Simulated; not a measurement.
# RbCdF3, PBEsol: a self-consistent calculation at fixed positions

Program: an electronic-structure code (development build), plane waves with its own PAW datasets. The cell is a known structure type with other elements put in, at an estimated volume. It was generated, and needn't be a real material.

## Input

Lengths are in Å, energies in eV and positions fractional. Keys for the starting density, mixing and convergence are left out.

```yaml
crystal:
  lattice:
    - [4.510504, 0.0, 0.0]
    - [0.0, 4.510504, 0.0]
    - [0.0, 0.0, 4.510504]
  atoms:
    - { symbol: Rb, position: [0.0, 0.0, 0.0] }
    - { symbol: Cd, position: [0.5, 0.5, 0.5] }
    - { symbol: F, position: [0.0, 0.5, 0.5] }
    - { symbol: F, position: [0.5, 0.0, 0.5] }
    - { symbol: F, position: [0.5, 0.5, 0.0] }
kpoints:
  mp_grid: { grid: [4, 4, 4], shift: [0.5, 0.5, 0.5] }
magnetization:
  spin_polarized: false
scf:
  occupations: { method: fermi_dirac, width: 0.0354 }
  lower_state_search: "off"
hamiltonian:
  pseudopotentials: { kind: paw }
  xc: pbesol
basis:
  ecutwfc: 420
```

## Result

- Free energy: -13806.0544 eV per cell, -2761.2109 eV per atom (its zero depends on the PAW datasets)
- Energy extrapolated to zero smearing: -13806.0544 eV per cell
- Valence electrons: 50
- k-points at the start of the run: 4
- Spin: not polarised

Electrons near each atom are the smooth valence density's integral over a sphere (radii in Å: Rb 1.40, Cd 1.40, F 0.96). The spheres may overlap, only waves up to 11 Å⁻¹ are summed, and the values aren't ionic charges.

| Atom | Electrons |
|---|---|
| Rb 1 | 7.43 |
| Cd 2 | 18.61 |
| F 3 | 6.66 |
| F 4 | 6.66 |
| F 5 | 6.66 |

Long-wave Fourier components of the smooth valence density, as its integral over the cell times exp(-iG·r), in electrons:

| h k l | d, Å | Re | Im |
|---|---|---|---|
| 0 0 1 | 4.511 | -16.6 | 0.00 |
| 0 1 0 | 4.511 | -16.6 | 0.00 |
| 1 0 0 | 4.511 | -16.6 | 0.00 |
| 0 1 1 | 3.189 | 12.7 | 0.00 |
| 0 1 -1 | 3.189 | 12.7 | 0.00 |
| 1 0 1 | 3.189 | 12.7 | 0.00 |
| 1 0 -1 | 3.189 | 12.7 | 0.00 |
| 1 1 0 | 3.189 | 12.7 | 0.00 |
| 1 -1 0 | 3.189 | 12.7 | 0.00 |
| 1 1 1 | 2.604 | 6.36 | 0.00 |
| 1 1 -1 | 2.604 | 6.36 | 0.00 |
| 1 -1 1 | 2.604 | 6.36 | 0.00 |
| 1 -1 -1 | 2.604 | 6.36 | 0.00 |
| 0 0 2 | 2.255 | 26.7 | 0.00 |

This state isn't known to be the ground state.
